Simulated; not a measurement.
# H2Y2F, a composed functional: a self-consistent calculation at fixed positions

Program: an electronic-structure code (development build), plane waves with its own PAW datasets. The cell is a known structure type with other elements put in, then strained and with its atoms displaced. It was generated, and needn't be a real material.

## Input

Lengths are in Å, energies in eV and positions fractional. Keys for the starting density, mixing and convergence are left out.

```yaml
crystal:
  lattice:
    - [1.850574, 3.206937, -0.008724]
    - [-1.87064, 3.218522, 0.008901]
    - [-0.028914, 0.000168, 6.061734]
  atoms:
    - { symbol: H, position: [0.355172, 0.337921, 0.621891] }
    - { symbol: H, position: [0.677923, 0.643874, 0.372117] }
    - { symbol: "Y", position: [0.295918, 0.365108, 0.221764] }
    - { symbol: "Y", position: [0.650834, 0.719745, 0.788899] }
    - { symbol: F, position: [0.97649, 0.004025, 0.971677] }
kpoints:
  mp_grid: { grid: [6, 6, 3], shift: [0.0, 0.0, 0.0] }
magnetization:
  spin_polarized: false
scf:
  occupations: { method: fermi_dirac }
  lower_state_search: "off"
hamiltonian:
  pseudopotentials: { kind: paw }
  xc: { exchange: rpbe, correlation: pbe }
basis:
  ecutwfc: 420
```

## Result

- Free energy: -8555.7718 eV per cell, -1711.1544 eV per atom (its zero depends on the PAW datasets)
- Energy extrapolated to zero smearing: -8555.7385 eV per cell
- Valence electrons: 31
- k-points at the start of the run: 56
- Spin: not polarised

Electrons near each atom are the smooth valence density's integral over a sphere (radii in Å: H 0.66, Y 1.40, F 0.96). The spheres may overlap, only waves up to 11 Å⁻¹ are summed, and the values aren't ionic charges.

| Atom | Electrons |
|---|---|
| H 1 | 0.65 |
| H 2 | 0.64 |
| Y 3 | 8.91 |
| Y 4 | 8.95 |
| F 5 | 6.74 |

Long-wave Fourier components of the smooth valence density, as its integral over the cell times exp(-iG·r), in electrons:

| h k l | d, Å | Re | Im |
|---|---|---|---|
| 0 0 1 | 6.061 | 8.73 | 1.01 |
| 0 1 0 | 3.229 | -0.22 | 1.14 |
| 1 1 0 | 3.213 | -2.06 | 1.39 |
| 1 0 0 | 3.211 | -0.29 | 0.09 |
| 0 0 2 | 3.031 | -4.46 | 2.57 |
| 0 1 1 | 2.860 | -2.62 | 3.82 |
| 1 0 -1 | 2.847 | 12.4 | 1.42 |
| 0 1 -1 | 2.840 | 12.3 | -2.84 |
| 1 1 1 | 2.839 | 10.6 | 0.71 |
| 1 1 -1 | 2.839 | -2.33 | 0.21 |
| 1 0 1 | 2.828 | -3.13 | 0.29 |
| 0 1 2 | 2.219 | 3.65 | 1.30 |
| 1 0 -2 | 2.213 | 10.4 | 0.14 |
| 1 1 2 | 2.205 | 10.9 | 1.04 |

This state isn't known to be the ground state.
